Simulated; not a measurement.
# ZnCl2, PBE: a self-consistent calculation at fixed positions

Program: an electronic-structure code (development build), plane waves with its own PAW datasets. The cell is a known structure type with other elements put in, at an estimated volume. It was generated, and needn't be a real material.

## Input

Lengths are in Å, energies in eV and positions fractional. Keys for the starting density, mixing and convergence are left out.

```yaml
crystal:
  lattice:
    - [3.702534, 0.0, 0.0]
    - [-1.851267, 3.206489, 0.0]
    - [0.0, -2.137656, 5.849451]
  atoms:
    - { symbol: Zn, position: [0.0, 0.0, 0.0] }
    - { symbol: Cl, position: [0.25, 0.5, 0.75] }
    - { symbol: Cl, position: [0.75, 0.5, 0.25] }
kpoints:
  mp_grid: { grid: [6, 6, 3], shift: [0.0, 0.5, 0.0] }
magnetization:
  spin_polarized: false
scf:
  occupations: { method: fermi_dirac }
  lower_state_search: "off"
hamiltonian:
  pseudopotentials: { kind: paw }
  xc: pbe
basis:
  ecutwfc: 420
```

## Result

- Free energy: -5481.1021 eV per cell, -1827.0340 eV per atom (its zero depends on the PAW datasets)
- Energy extrapolated to zero smearing: -5481.1021 eV per cell
- Valence electrons: 26
- k-points at the start of the run: 33
- Spin: not polarised

Electrons near each atom are the smooth valence density's integral over a sphere (radii in Å: Zn 1.40, Cl 1.28). The spheres may overlap, only waves up to 11 Å⁻¹ are summed, and the values aren't ionic charges.

| Atom | Electrons |
|---|---|
| Zn 1 | 10.87 |
| Cl 2 | 6.17 |
| Cl 3 | 6.17 |

Long-wave Fourier components of the smooth valence density, as the integral over the cell of the density times exp(-iG·r), in electrons:

| h k l | d, Å | Re | Im |
|---|---|---|---|
| 0 0 1 | 5.849 | 10.6 | 0.00 |
| 0 1 -1 | 3.154 | 8.53 | 0.00 |
| 1 0 0 | 3.154 | 8.53 | 0.00 |
| 1 -1 0 | 3.154 | 8.53 | 0.00 |
| 0 1 0 | 3.012 | 1.33 | 0.00 |
| 1 0 -1 | 3.012 | 1.33 | 0.00 |
| 1 -1 1 | 3.012 | 1.33 | 0.00 |
| 0 0 2 | 2.925 | 1.56 | 0.00 |
| 0 1 -2 | 2.589 | 13.2 | 0.00 |
| 1 0 1 | 2.589 | 13.2 | 0.00 |
| 1 -1 -1 | 2.589 | 13.2 | 0.00 |
| 0 1 1 | 2.367 | 7.18 | 0.00 |
| 1 0 -2 | 2.367 | 7.18 | 0.00 |
| 1 -1 2 | 2.367 | 7.18 | 0.00 |

This state isn't known to be the ground state.
